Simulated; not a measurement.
# Au4Al8, a composed functional: a self-consistent calculation at fixed positions

Program: an electronic-structure code (development build), plane waves with its own PAW datasets. The cell is a known structure type with other elements put in, at an estimated volume. It was generated, and needn't be a real material.

## Input

Lengths are in Å, energies in eV and positions fractional. Keys for the starting density, mixing and convergence are left out.

```yaml
crystal:
  lattice:
    - [5.735766, 0.0, 0.0]
    - [0.0, 5.735766, 0.0]
    - [0.0, 0.0, 5.735766]
  atoms:
    - { symbol: Au, position: [0.0, 0.0, 0.0] }
    - { symbol: Au, position: [0.5, 0.0, 0.5] }
    - { symbol: Au, position: [0.5, 0.5, 0.0] }
    - { symbol: Au, position: [0.0, 0.5, 0.5] }
    - { symbol: Al, position: [0.386, 0.386, 0.386] }
    - { symbol: Al, position: [0.114, 0.614, 0.886] }
    - { symbol: Al, position: [0.886, 0.114, 0.614] }
    - { symbol: Al, position: [0.614, 0.886, 0.114] }
    - { symbol: Al, position: [0.614, 0.614, 0.614] }
    - { symbol: Al, position: [0.886, 0.386, 0.114] }
    - { symbol: Al, position: [0.114, 0.886, 0.386] }
    - { symbol: Al, position: [0.386, 0.114, 0.886] }
kpoints:
  mp_grid: { grid: [3, 3, 3], shift: [0.5, 0.5, 0.5] }
magnetization:
  spin_polarized: false
scf:
  occupations: { method: fermi_dirac, width: 0.018 }
  lower_state_search: "off"
hamiltonian:
  pseudopotentials: { kind: paw }
  xc: { exchange: { rpbe: 0.37, rpw86: 0.63 }, correlation: pbe }
basis:
  ecutwfc: 420
```

## Result

- Free energy: -57175.6845 eV per cell, -4764.6404 eV per atom (its zero depends on the PAW datasets)
- Energy extrapolated to zero smearing: -57175.6794 eV per cell
- Valence electrons: 100
- k-points at the start of the run: 4
- Spin: not polarised

Electrons near each atom are the smooth valence density's integral over a sphere (radii in Å: Au 1.40, Al 1.40). The spheres may overlap, only waves up to 11 Å⁻¹ are summed, and the values aren't ionic charges.

| Atom | Electrons |
|---|---|
| Au 1 | 18.45 |
| Au 2 | 18.45 |
| Au 3 | 18.45 |
| Au 4 | 18.45 |
| Al 5 | 2.66 |
| Al 6 | 2.66 |
| Al 7 | 2.66 |
| Al 8 | 2.66 |
| Al 9 | 2.66 |
| Al 10 | 2.66 |
| Al 11 | 2.66 |
| Al 12 | 2.66 |

Long-wave Fourier components of the smooth valence density, as its integral over the cell times exp(-iG·r), in electrons:

| h k l | d, Å | Re | Im |
|---|---|---|---|
| 1 1 1 | 3.312 | 47.9 | 0.00 |
| 1 1 -1 | 3.312 | 47.9 | 0.00 |
| 1 -1 1 | 3.312 | 47.9 | 0.00 |
| 1 -1 -1 | 3.312 | 47.9 | 0.00 |
| 0 0 2 | 2.868 | 45.6 | 0.00 |
| 0 2 0 | 2.868 | 45.6 | 0.00 |
| 2 0 0 | 2.868 | 45.6 | 0.00 |
| 0 2 1 | 2.565 | 0.91 | 0.00 |
| 0 2 -1 | 2.565 | -0.91 | 0.00 |
| 1 0 2 | 2.565 | 0.91 | 0.00 |
| 1 0 -2 | 2.565 | -0.91 | 0.00 |
| 2 1 0 | 2.565 | 0.91 | 0.00 |
| 2 -1 0 | 2.565 | -0.91 | 0.00 |
| 1 1 2 | 2.342 | -0.05 | 0.00 |

This state isn't known to be the ground state.
